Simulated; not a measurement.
# FeY, PBE: a self-consistent calculation at fixed positions

Program: an electronic-structure code (development build), plane waves with its own PAW datasets. The cell is a known structure type with other elements put in, at an estimated volume. It was generated, and needn't be a real material.

## Input

Lengths are in Å, energies in eV and positions fractional. Keys for the starting density, mixing and convergence are left out.

```yaml
crystal:
  lattice:
    - [0.0, 2.539033, 2.539033]
    - [2.539033, 0.0, 2.539033]
    - [2.539033, 2.539033, 0.0]
  atoms:
    - { symbol: Fe, position: [0.0, 0.0, 0.0] }
    - { symbol: "Y", position: [0.5, 0.5, 0.5] }
kpoints:
  mp_grid: { grid: [6, 6, 6], shift: [0.0, 0.0, 0.0] }
magnetization:
  spin_polarized: false
scf:
  occupations: { method: gaussian, width: 0.025 }
  lower_state_search: "off"
hamiltonian:
  pseudopotentials: { kind: paw }
  xc: pbe
basis:
  ecutwfc: 420
```

## Result

- Free energy: -8326.9203 eV per cell, -4163.4602 eV per atom (its zero depends on the PAW datasets)
- Energy extrapolated to zero smearing: -8326.9193 eV per cell
- Valence electrons: 27
- k-points at the start of the run: 16
- Spin: not polarised

Electrons near each atom are the smooth valence density's integral over a sphere (radii in Å: Fe 1.40, Y 1.40). The spheres may overlap, only waves up to 11 Å⁻¹ are summed, and the values aren't ionic charges.

| Atom | Electrons |
|---|---|
| Fe 1 | 16.02 |
| Y 2 | 9.49 |

Long-wave Fourier components of the smooth valence density, as its integral over the cell times exp(-iG·r), in electrons:

| h k l | d, Å | Re | Im |
|---|---|---|---|
| 0 0 1 | 2.932 | 6.19 | 0.00 |
| 0 1 0 | 2.932 | 6.19 | 0.00 |
| 1 0 0 | 2.932 | 6.19 | 0.00 |
| 1 1 1 | 2.932 | 6.19 | 0.00 |
| 0 1 1 | 2.539 | 14.6 | 0.00 |
| 1 0 1 | 2.539 | 14.6 | 0.00 |
| 1 1 0 | 2.539 | 14.6 | 0.00 |
| 0 1 -1 | 1.795 | 9.75 | 0.00 |
| 1 0 -1 | 1.795 | 9.75 | 0.00 |
| 1 1 2 | 1.795 | 9.75 | 0.00 |
| 1 2 1 | 1.795 | 9.75 | 0.00 |
| 1 -1 0 | 1.795 | 9.75 | 0.00 |
| 2 1 1 | 1.795 | 9.75 | 0.00 |
| 0 1 2 | 1.531 | 4.82 | 0.00 |

This state isn't known to be the ground state.
